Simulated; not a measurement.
# V2O4, PBE +U: a self-consistent calculation at fixed positions

Program: an electronic-structure code (development build), plane waves with its own PAW datasets. The cell is a known structure type with other elements put in, at an estimated volume. It was generated, and needn't be a real material.

## Input

Lengths are in Å, energies in eV and positions fractional. Keys for the starting density, mixing and convergence are left out.

```yaml
crystal:
  lattice:
    - [4.4686472, 0.0, 0.0]
    - [0.0, 4.4686472, 0.0]
    - [0.0, 0.0, 2.93747273]
  atoms:
    - { symbol: V, position: [0.0, 0.0, 0.0], spin: 1.0 }
    - { symbol: V, position: [0.5, 0.5, 0.5], spin: 1.0 }
    - { symbol: O, position: [0.304, 0.304, 0.0] }
    - { symbol: O, position: [0.696, 0.696, 0.0] }
    - { symbol: O, position: [0.804, 0.196, 0.5] }
    - { symbol: O, position: [0.196, 0.804, 0.5] }
kpoints:
  mp_grid: { grid: [4, 4, 6], shift: [0.5, 0.5, 0.0] }
magnetization:
  spin_polarized: true
scf:
  occupations: { method: fermi_dirac, width: 0.0147 }
hamiltonian:
  pseudopotentials: { kind: paw }
  xc: pbe
  hubbard:
    projectors: all-electron-ortho-atomic
    sites: [{ species: V, l: d, u_eff: 6.09 }]
basis:
  ecutwfc: 420
```

## Result

- Free energy: -8088.5206 eV per cell, -1348.0868 eV per atom (its zero depends on the PAW datasets)
- Energy extrapolated to zero smearing: -8088.5206 eV per cell
- Valence electrons: 50
- k-points at the start of the run: 12
- Spin: collinear
- Total spin moment of the cell: about 2.0 μB

Electrons near each atom are the smooth valence density's integral over a sphere (radii in Å: V 1.40, O 0.95). The spheres may overlap, only waves up to 11 Å⁻¹ are summed, and the values aren't ionic charges. The spin moments are the program's own, from other spheres that don't overlap.

| Atom | Electrons | Spin moment, μB |
|---|---|---|
| V 1 | 13.30 | 0.88 |
| V 2 | 13.30 | 0.88 |
| O 3 | 5.81 | -0.06 |
| O 4 | 5.81 | -0.06 |
| O 5 | 5.81 | -0.06 |
| O 6 | 5.81 | -0.06 |

Long-wave Fourier components of the smooth valence density, as its integral over the cell times exp(-iG·r), in electrons:

| h k l | d, Å | Re | Im |
|---|---|---|---|
| 1 1 0 | 3.160 | 18.8 | 0.00 |
| 1 -1 0 | 3.160 | 18.8 | 0.00 |
| 0 1 1 | 2.455 | 8.65 | 0.00 |
| 0 1 -1 | 2.455 | 8.65 | 0.00 |
| 1 0 1 | 2.455 | 8.65 | 0.00 |
| 1 0 -1 | 2.455 | 8.65 | 0.00 |
| 0 2 0 | 2.234 | 1.87 | 0.00 |
| 2 0 0 | 2.234 | 1.87 | 0.00 |
| 1 1 1 | 2.151 | -11.9 | 0.00 |
| 1 1 -1 | 2.151 | -11.9 | 0.00 |
| 1 -1 1 | 2.151 | 11.9 | 0.00 |
| 1 -1 -1 | 2.151 | 11.9 | 0.00 |
| 1 2 0 | 1.998 | 7.42 | 0.00 |
| 1 -2 0 | 1.998 | -7.42 | 0.00 |

This state isn't known to be the ground state.
